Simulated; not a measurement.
# Hg2As4O12, a composed functional: a self-consistent calculation at fixed positions

Program: an electronic-structure code (development build), plane waves with its own PAW datasets. The cell is a slab in vacuum. It was generated, and needn't be a real material.

## Input

Lengths are in Å, energies in eV and positions fractional. Keys for the starting density, mixing and convergence are left out.

```yaml
crystal:
  lattice:
    - [4.845451, 0.0, 0.0]
    - [0.017151, 4.94491, 0.0]
    - [0.0, 0.0, 18.374465]
  atoms:
    - { symbol: Hg, position: [0.917992, 0.016752, 0.038064] }
    - { symbol: Hg, position: [0.424605, 0.983735, 0.260944] }
    - { symbol: As, position: [0.425984, 0.506376, 0.115671] }
    - { symbol: As, position: [0.932577, 0.479902, 0.347925] }
    - { symbol: As, position: [0.883202, 0.500437, 0.188117] }
    - { symbol: As, position: [0.426052, 0.484749, 0.424272] }
    - { symbol: O, position: [0.725442, 0.28722, 0.12342] }
    - { symbol: O, position: [0.251538, 0.318438, 0.35463] }
    - { symbol: O, position: [0.285791, 0.297682, 0.04296] }
    - { symbol: O, position: [0.799343, 0.300947, 0.263047] }
    - { symbol: O, position: [0.209635, 0.289949, 0.179348] }
    - { symbol: O, position: [0.716086, 0.293944, 0.413777] }
    - { symbol: O, position: [0.522411, 0.694959, 0.039109] }
    - { symbol: O, position: [0.046376, 0.718692, 0.263391] }
    - { symbol: O, position: [0.59889, 0.697869, 0.177587] }
    - { symbol: O, position: [0.120462, 0.714144, 0.407194] }
    - { symbol: O, position: [0.084338, 0.700269, 0.119587] }
    - { symbol: O, position: [0.595822, 0.712596, 0.351441] }
kpoints:
  mp_grid: { grid: [4, 4, 1], shift: [0.5, 0.5, 0.0] }
magnetization:
  spin_polarized: false
scf:
  occupations: { method: fermi_dirac }
  lower_state_search: "off"
hamiltonian:
  pseudopotentials: { kind: paw }
  xc: { exchange: { rpbe: 0.35, slater: 0.65 }, correlation: pbe }
basis:
  ecutwfc: 420
```

## Result

- Free energy: -52900.6910 eV per cell, -2938.9273 eV per atom (its zero depends on the PAW datasets)
- Energy extrapolated to zero smearing: -52900.5411 eV per cell
- Valence electrons: 172
- k-points at the start of the run: 8
- Spin: not polarised

Electrons near each atom are the smooth valence density's integral over a sphere (radii in Å: Hg 1.40, As 1.40, O 0.95). The spheres may overlap, only waves up to 11 Å⁻¹ are summed, and the values aren't ionic charges.

| Atom | Electrons |
|---|---|
| Hg 1 | 18.33 |
| Hg 2 | 18.43 |
| As 3 | 16.68 |
| As 4 | 15.76 |
| As 5 | 16.75 |
| As 6 | 15.65 |
| O 7 | 5.82 |
| O 8 | 5.85 |
| O 9 | 5.50 |
| O 10 | 5.76 |
| O 11 | 5.66 |
| O 12 | 5.78 |
| O 13 | 5.54 |
| O 14 | 5.61 |
| O 15 | 5.96 |
| O 16 | 5.65 |
| O 17 | 5.68 |
| O 18 | 5.60 |

Long-wave Fourier components of the smooth valence density, as its integral over the cell times exp(-iG·r), in electrons:

| h k l | d, Å | Re | Im |
|---|---|---|---|
| 0 0 1 | 18.375 | 19.8 | -116 |
| 0 0 2 | 9.187 | -13.1 | -8.02 |
| 0 0 3 | 6.125 | 12.2 | -34.8 |
| 0 1 0 | 4.945 | -35.0 | -1.85 |
| 1 0 0 | 4.845 | -2.64 | 1.56 |
| 0 1 1 | 4.775 | 16.5 | 27.8 |
| 0 1 -1 | 4.775 | 16.2 | -27.1 |
| 1 0 1 | 4.685 | 9.17 | 8.24 |
| 1 0 -1 | 4.685 | 6.84 | 2.73 |
| 0 0 4 | 4.594 | -13.3 | -4.78 |
| 0 1 2 | 4.354 | 4.45 | -8.38 |
| 0 1 -2 | 4.354 | 2.84 | 1.49 |
| 1 0 2 | 4.286 | 4.48 | -2.77 |
| 1 0 -2 | 4.286 | -2.91 | -0.27 |

This state isn't known to be the ground state.
